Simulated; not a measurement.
# Lu2Au4, r2SCAN: a self-consistent calculation at fixed positions

Program: an electronic-structure code (development build), plane waves with its own PAW datasets. The cell is a known structure type with other elements put in, at an estimated volume, with no exact symmetry. It was generated, and needn't be a real material.

## Input

Lengths are in Å, energies in eV and positions fractional. Keys for the starting density, mixing and convergence are left out.

```yaml
crystal:
  lattice:
    - [0.01064434, 3.99253139, 4.00511468]
    - [3.99332189, 0.01295517, 4.00280286]
    - [3.99590616, 3.99280384, 0.0103709]
  atoms:
    - { symbol: Lu, position: [0.970074, 0.05515, 0.0152] }
    - { symbol: Lu, position: [0.206433, 0.200062, 0.312231] }
    - { symbol: Au, position: [0.568242, 0.660166, 0.613642] }
    - { symbol: Au, position: [0.11691, 0.649689, 0.615569] }
    - { symbol: Au, position: [0.653172, 0.597983, 0.119515] }
    - { symbol: Au, position: [0.61937, 0.152369, 0.552226] }
kpoints:
  mp_grid: { grid: [4, 4, 4], shift: [0.0, 0.0, 0.5] }
magnetization:
  spin_polarized: false
scf:
  occupations: { method: gaussian, width: 0.1913 }
  lower_state_search: "off"
hamiltonian:
  pseudopotentials: { kind: paw }
  xc: r2scan
basis:
  ecutwfc: 500
```

## Result

- Free energy: -82143.4553 eV per cell, -13690.5759 eV per atom (its zero depends on the PAW datasets)
- Energy extrapolated to zero smearing: -82143.4179 eV per cell
- Valence electrons: 126
- k-points at the start of the run: 32
- Spin: not polarised

Electrons near each atom are the smooth valence density's integral over a sphere (radii in Å: Lu 1.40, Au 1.40). The spheres may overlap, only waves up to 11 Å⁻¹ are summed, and the values aren't ionic charges.

| Atom | Electrons |
|---|---|
| Lu 1 | 22.76 |
| Lu 2 | 22.79 |
| Au 3 | 17.96 |
| Au 4 | 17.98 |
| Au 5 | 18.01 |
| Au 6 | 18.05 |

Long-wave Fourier components of the smooth valence density, as its integral over the cell times exp(-iG·r), in electrons:

| h k l | d, Å | Re | Im |
|---|---|---|---|
| 1 1 1 | 4.622 | -4.38 | -7.29 |
| 0 0 1 | 4.606 | -13.7 | -6.38 |
| 1 0 0 | 4.606 | 3.42 | 3.09 |
| 0 1 0 | 4.602 | 4.97 | -5.06 |
| 1 1 0 | 3.999 | 8.36 | -14.2 |
| 0 1 1 | 3.989 | -12.4 | -7.60 |
| 1 0 1 | 3.986 | 13.3 | 6.90 |
| 2 1 1 | 2.828 | 32.0 | 2.57 |
| 1 2 1 | 2.827 | 27.6 | -2.80 |
| 1 1 2 | 2.824 | 28.8 | -4.66 |
| 1 0 -1 | 2.821 | 27.5 | 15.9 |
| 0 1 -1 | 2.819 | 29.9 | 6.09 |
| 1 -1 0 | 2.815 | 28.6 | 5.47 |
| 2 2 1 | 2.414 | 38.9 | -26.8 |

This state isn't known to be the ground state.
